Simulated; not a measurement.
# Cl2F6Se2, PBEsol with spin-orbit coupling: a self-consistent calculation at fixed positions

Program: an electronic-structure code (development build), plane waves with its own PAW datasets. The cell is a known structure type with other elements put in, then strained and with its atoms displaced. It was generated, and needn't be a real material.

## Input

Lengths are in Å, energies in eV and positions fractional. Keys for the starting density, mixing and convergence are left out.

```yaml
crystal:
  lattice:
    - [-3.102269, 3.093367, 3.913497]
    - [3.161462, -3.096019, 3.959917]
    - [3.191768, 3.185518, -3.915487]
  atoms:
    - { symbol: Cl, position: [0.494561, 0.956046, 0.466031] }
    - { symbol: Cl, position: [0.020257, 0.535488, 0.484974] }
    - { symbol: F, position: [0.708089, 0.277875, 0.515128] }
    - { symbol: F, position: [0.237043, 0.752765, 0.518647] }
    - { symbol: Se, position: [0.283653, 0.284533, 0.045742] }
    - { symbol: Se, position: [0.728806, 0.773711, 0.983161] }
    - { symbol: F, position: [0.765822, 0.261169, 0.977781] }
    - { symbol: F, position: [0.249741, 0.26936, 0.506867] }
    - { symbol: F, position: [0.290491, 0.807836, 0.01881] }
    - { symbol: F, position: [0.777563, 0.75059, 0.508293] }
kpoints:
  mp_grid: { grid: [4, 4, 4], shift: [0.5, 0.0, 0.5] }
magnetization:
  noncollinear: true
  spin_orbit: true
scf:
  occupations: { method: fermi_dirac, width: 0.0535 }
hamiltonian:
  pseudopotentials: { kind: paw_fr }
  xc: pbesol
basis:
  ecutwfc: 420
```

## Result

- Free energy: -17752.7677 eV per cell, -1775.2768 eV per atom (its zero depends on the PAW datasets)
- Energy extrapolated to zero smearing: -17752.7061 eV per cell
- Valence electrons: 88
- k-points at the start of the run: 32
- Spin: spinor wavefunctions, with every site's spin moment under 0.01 μB

Electrons near each atom are the smooth valence density's integral over a sphere (radii in Å: Cl 1.28, F 0.96, Se 1.40). The spheres may overlap, only waves up to 11 Å⁻¹ are summed, and the values aren't ionic charges.

| Atom | Electrons |
|---|---|
| Cl 1 | 5.96 |
| Cl 2 | 6.54 |
| F 3 | 6.53 |
| F 4 | 6.78 |
| Se 5 | 14.28 |
| Se 6 | 14.29 |
| F 7 | 6.49 |
| F 8 | 6.50 |
| F 9 | 6.52 |
| F 10 | 6.53 |

Long-wave Fourier components of the smooth valence density, as its integral over the cell times exp(-iG·r), in electrons:

| h k l | d, Å | Re | Im |
|---|---|---|---|
| 0 1 0 | 4.979 | -0.86 | 2.26 |
| 0 1 -1 | 4.910 | 6.15 | -2.22 |
| 1 0 -1 | 4.908 | 1.35 | 0.40 |
| 1 0 0 | 4.906 | -5.69 | -0.65 |
| 0 0 1 | 4.529 | 3.45 | -1.72 |
| 1 -1 0 | 4.402 | 4.13 | 0.35 |
| 1 1 -1 | 3.936 | -4.82 | -6.25 |
| 1 -1 -1 | 3.175 | 16.2 | 7.00 |
| 1 -1 1 | 3.139 | 16.2 | 3.55 |
| 1 1 0 | 2.985 | -16.7 | 3.02 |
| 1 1 -2 | 2.957 | -17.4 | 2.02 |
| 0 2 -1 | 2.950 | -14.5 | 9.00 |
| 2 0 -1 | 2.919 | -17.1 | 8.23 |
| 0 1 1 | 2.704 | -0.24 | -1.06 |

A later search on this cell and these settings reached a state 96 meV per atom lower, so the state above isn't the ground state.
